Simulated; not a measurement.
# La3In, PBE with spin-orbit coupling: a self-consistent calculation at fixed positions

Program: an electronic-structure code (development build), plane waves with its own PAW datasets. The cell is a known structure type with other elements put in, then strained and with its atoms displaced. It was generated, and needn't be a real material.

## Input

Lengths are in Å, energies in eV and positions fractional. Keys for the starting density, mixing and convergence are left out.

```yaml
crystal:
  lattice:
    - [5.277134, 0.000489, -0.003221]
    - [0.000489, 5.265459, -0.012035]
    - [-0.003221, -0.012035, 5.271866]
  atoms:
    - { symbol: La, position: [0.944071, 0.494528, 0.492967] }
    - { symbol: La, position: [0.455597, 0.022398, 0.440974] }
    - { symbol: La, position: [0.493922, 0.522416, 0.989121] }
    - { symbol: In, position: [0.056734, 0.029789, 0.036288] }
kpoints:
  mp_grid: { grid: [4, 4, 4], shift: [0.5, 0.5, 0.5] }
magnetization:
  noncollinear: true
  spin_orbit: true
scf:
  occupations: { method: fermi_dirac }
hamiltonian:
  pseudopotentials: { kind: paw_fr }
  xc: pbe
basis:
  ecutwfc: 420
```

## Result

- Free energy: -24366.6210 eV per cell, -6091.6552 eV per atom (its zero depends on the PAW datasets)
- Energy extrapolated to zero smearing: -24366.5271 eV per cell
- Valence electrons: 46
- k-points at the start of the run: 32
- Spin: spinor wavefunctions, with every site's spin moment under 0.01 μB

Electrons near each atom are the smooth valence density's integral over a sphere (radii in Å: La 1.40, In 1.40). The spheres may overlap, only waves up to 11 Å⁻¹ are summed, and the values aren't ionic charges.

| Atom | Electrons |
|---|---|
| La 1 | 8.22 |
| La 2 | 8.26 |
| La 3 | 8.23 |
| In 4 | 11.47 |

Long-wave Fourier components of the smooth valence density, as its integral over the cell times exp(-iG·r), in electrons:

| h k l | d, Å | Re | Im |
|---|---|---|---|
| 1 0 0 | 5.277 | 2.24 | -3.55 |
| 0 0 1 | 5.272 | 3.34 | -5.06 |
| 0 1 0 | 5.265 | 2.95 | -2.28 |
| 0 1 -1 | 3.734 | 4.40 | 4.08 |
| 1 0 -1 | 3.732 | 3.77 | -3.13 |
| 1 1 0 | 3.728 | 2.73 | -7.97 |
| 1 0 1 | 3.727 | 1.41 | -4.33 |
| 1 -1 0 | 3.727 | 4.11 | -4.43 |
| 0 1 1 | 3.717 | 2.98 | -4.02 |
| 1 1 -1 | 3.050 | 19.0 | -2.64 |
| 1 -1 1 | 3.047 | 17.5 | 2.32 |
| 1 -1 -1 | 3.040 | 19.5 | 2.19 |
| 1 1 1 | 3.038 | 16.6 | -1.81 |
| 2 0 0 | 2.639 | 13.1 | -0.47 |

This state isn't known to be the ground state.
